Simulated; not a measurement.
# O2Pa, PBE: a self-consistent calculation at fixed positions

Program: an electronic-structure code (development build), plane waves with its own PAW datasets. The cell is a crystal's, with a point defect. It was generated, and needn't be a real material.

## Input

Lengths are in Å, energies in eV and positions fractional. Keys for the starting density, mixing and convergence are left out.

```yaml
crystal:
  lattice:
    - [-2.647109, 5.145217, 2.476436]
    - [2.496205, -0.032368, 2.390269]
    - [2.495489, 2.512625, -0.031653]
  atoms:
    - { symbol: O, position: [0.225447, 0.87337, 0.475776] }
    - { symbol: O, position: [0.764204, 0.303483, 0.404016] }
    - { symbol: Pa, position: [0.977953, 0.02303, 0.959406] }
kpoints:
  mp_grid: { grid: [3, 6, 6], shift: [0.0, 0.5, 0.0] }
magnetization:
  spin_polarized: false
scf:
  occupations: { method: fermi_dirac }
  lower_state_search: "off"
hamiltonian:
  pseudopotentials: { kind: paw }
  xc: pbe
basis:
  ecutwfc: 420
```

## Result

- Free energy: -14785.7936 eV per cell, -4928.5979 eV per atom (its zero depends on the PAW datasets)
- Energy extrapolated to zero smearing: -14785.7279 eV per cell
- Valence electrons: 25
- k-points at the start of the run: 54
- Spin: not polarised

Electrons near each atom are the smooth valence density's integral over a sphere (radii in Å: O 0.95, Pa 1.40). The spheres may overlap, only waves up to 11 Å⁻¹ are summed, and the values aren't ionic charges.

| Atom | Electrons |
|---|---|
| O 1 | 5.54 |
| O 2 | 5.61 |
| Pa 3 | 9.74 |

Long-wave Fourier components of the smooth valence density, as the integral over the cell of the density times exp(-iG·r), in electrons:

| h k l | d, Å | Re | Im |
|---|---|---|---|
| 1 0 0 | 5.902 | 10.8 | 1.32 |
| 1 0 1 | 3.039 | 5.28 | 2.20 |
| 0 1 1 | 2.995 | 0.77 | 1.23 |
| 2 0 0 | 2.951 | -3.93 | 0.77 |
| 0 1 0 | 2.932 | 6.06 | -1.64 |
| 0 0 1 | 2.886 | -3.68 | -2.03 |
| 1 -1 0 | 2.883 | -2.64 | -3.38 |
| 1 1 1 | 2.836 | -4.00 | 2.25 |
| 2 0 1 | 2.550 | 10.2 | 5.19 |
| 1 -1 -1 | 2.532 | 9.84 | 1.50 |
| 1 1 0 | 2.427 | 9.62 | -3.79 |
| 2 -1 0 | 2.346 | -0.07 | -0.81 |
| 1 0 -1 | 2.298 | 0.29 | 0.51 |
| 2 1 1 | 2.267 | 3.72 | 0.83 |

This state isn't known to be the ground state.
